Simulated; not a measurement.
# PbCsF6, r2SCAN: a self-consistent calculation at fixed positions

Program: an electronic-structure code (development build), plane waves with its own PAW datasets. The cell is a known structure type with other elements put in, then strained and with its atoms displaced. It was generated, and needn't be a real material.

## Input

Lengths are in Å, energies in eV and positions fractional. Keys for the starting density, mixing and convergence are left out.

```yaml
crystal:
  lattice:
    - [4.030941, 2.283497, 2.683538]
    - [-3.966471, 2.19873, 2.660767]
    - [-0.041176, -4.377156, 2.583192]
  atoms:
    - { symbol: Pb, position: [0.000447, 0.98427, 0.973524] }
    - { symbol: Cs, position: [0.507275, 0.511964, 0.523779] }
    - { symbol: F, position: [0.701032, 0.770781, 0.123337] }
    - { symbol: F, position: [0.146192, 0.740801, 0.797574] }
    - { symbol: F, position: [0.7933, 0.076588, 0.692381] }
    - { symbol: F, position: [0.271998, 0.191022, 0.896865] }
    - { symbol: F, position: [0.878595, 0.248213, 0.172711] }
    - { symbol: F, position: [0.213909, 0.892121, 0.298756] }
kpoints:
  mp_grid: { grid: [4, 4, 4], shift: [0.0, 0.0, 0.0] }
magnetization:
  spin_polarized: false
scf:
  occupations: { method: fermi_dirac, width: 0.0913 }
  lower_state_search: "off"
hamiltonian:
  pseudopotentials: { kind: paw }
  xc: r2scan
basis:
  ecutwfc: 500
```

## Result

- Free energy: -22461.1054 eV per cell, -2807.6382 eV per atom (its zero depends on the PAW datasets)
- Energy extrapolated to zero smearing: -22461.0072 eV per cell
- Valence electrons: 65
- k-points at the start of the run: 36
- Spin: not polarised

Electrons near each atom are the smooth valence density's integral over a sphere (radii in Å: Pb 1.40, Cs 1.40, F 0.96). The spheres may overlap, only waves up to 11 Å⁻¹ are summed, and the values aren't ionic charges.

| Atom | Electrons |
|---|---|
| Pb 1 | 13.59 |
| Cs 2 | 6.68 |
| F 3 | 6.66 |
| F 4 | 6.82 |
| F 5 | 6.80 |
| F 6 | 6.84 |
| F 7 | 6.75 |
| F 8 | 6.68 |

Long-wave Fourier components of the smooth valence density, as its integral over the cell times exp(-iG·r), in electrons:

| h k l | d, Å | Re | Im |
|---|---|---|---|
| 1 0 0 | 5.257 | 13.7 | -0.74 |
| 0 1 0 | 5.175 | 18.5 | 2.94 |
| 0 0 1 | 5.013 | 15.1 | 2.26 |
| 1 -1 0 | 3.998 | 11.5 | 0.35 |
| 1 0 -1 | 3.897 | 8.65 | -2.10 |
| 0 1 -1 | 3.827 | 9.44 | -2.57 |
| 1 1 0 | 3.440 | 17.7 | -1.74 |
| 0 1 1 | 3.410 | 13.2 | 0.82 |
| 1 0 1 | 3.408 | 16.6 | 0.80 |
| 1 -1 -1 | 3.146 | 9.72 | -2.13 |
| 1 -1 1 | 3.106 | 9.85 | 0.58 |
| 1 1 -1 | 3.082 | 10.4 | -4.09 |
| 1 1 1 | 2.642 | -15.7 | 0.11 |
| 2 0 0 | 2.628 | -10.4 | -1.21 |

This state isn't known to be the ground state.
